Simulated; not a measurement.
# CuBr, a composed functional: a self-consistent calculation at fixed positions

Program: an electronic-structure code (development build), plane waves with its own PAW datasets. The system is an isolated atom, molecule or cluster in a periodic box.

## Input

Lengths are in Å, energies in eV and positions fractional. Keys for the starting density, mixing and convergence are left out.

```yaml
crystal:
  lattice:
    - [11.905386, 0.0, 0.0]
    - [0.0, 9.318433, 0.0]
    - [0.0, 0.0, 14.234876]
  atoms:
    - { symbol: Cu, position: [0.400544, 0.301697, 0.749128] }
    - { symbol: Br, position: [0.390057, 0.20217, 0.96688] }
kpoints:
  mp_grid: { grid: [1, 1, 1], shift: [0.0, 0.0, 0.0] }
magnetization:
  spin_polarized: false
scf:
  occupations: { method: fermi_dirac }
  lower_state_search: "off"
hamiltonian:
  pseudopotentials: { kind: paw }
  xc: { exchange: pbe, correlation: none }
basis:
  ecutwfc: 420
```

## Result

- Free energy: -9322.2445 eV per cell, -4661.1222 eV per atom (its zero depends on the PAW datasets)
- Energy extrapolated to zero smearing: -9322.1981 eV per cell
- Valence electrons: 26
- k-points at the start of the run: 1
- Spin: not polarised

Electrons near each atom are the smooth valence density's integral over a sphere (radii in Å: Cu 1.40, Br 1.40). The spheres may overlap, only waves up to 11 Å⁻¹ are summed, and the values aren't ionic charges.

| Atom | Electrons |
|---|---|
| Cu 1 | 17.75 |
| Br 2 | 5.78 |

Long-wave Fourier components of the smooth valence density, as its integral over the cell times exp(-iG·r), in electrons:

| h k l | d, Å | Re | Im |
|---|---|---|---|
| 0 0 1 | 14.235 | 6.80 | 19.9 |
| 1 0 0 | 11.905 | -20.1 | -15.1 |
| 0 1 0 | 9.318 | -3.82 | -23.4 |
| 1 0 1 | 9.132 | 6.57 | -19.8 |
| 1 0 -1 | 9.132 | -16.4 | 11.7 |
| 0 1 1 | 7.796 | 20.0 | -11.1 |
| 0 1 -1 | 7.796 | -16.4 | -0.56 |
| 1 1 0 | 7.338 | -10.4 | 20.4 |
| 1 -1 0 | 7.338 | 16.8 | -16.0 |
| 0 0 2 | 7.117 | -12.1 | 2.43 |
| 1 1 1 | 6.522 | -22.2 | -3.15 |
| 1 1 -1 | 6.522 | 12.6 | 9.38 |
| 1 -1 1 | 6.522 | 13.5 | 9.44 |
| 1 -1 -1 | 6.522 | -9.23 | -20.0 |

This state isn't known to be the ground state.
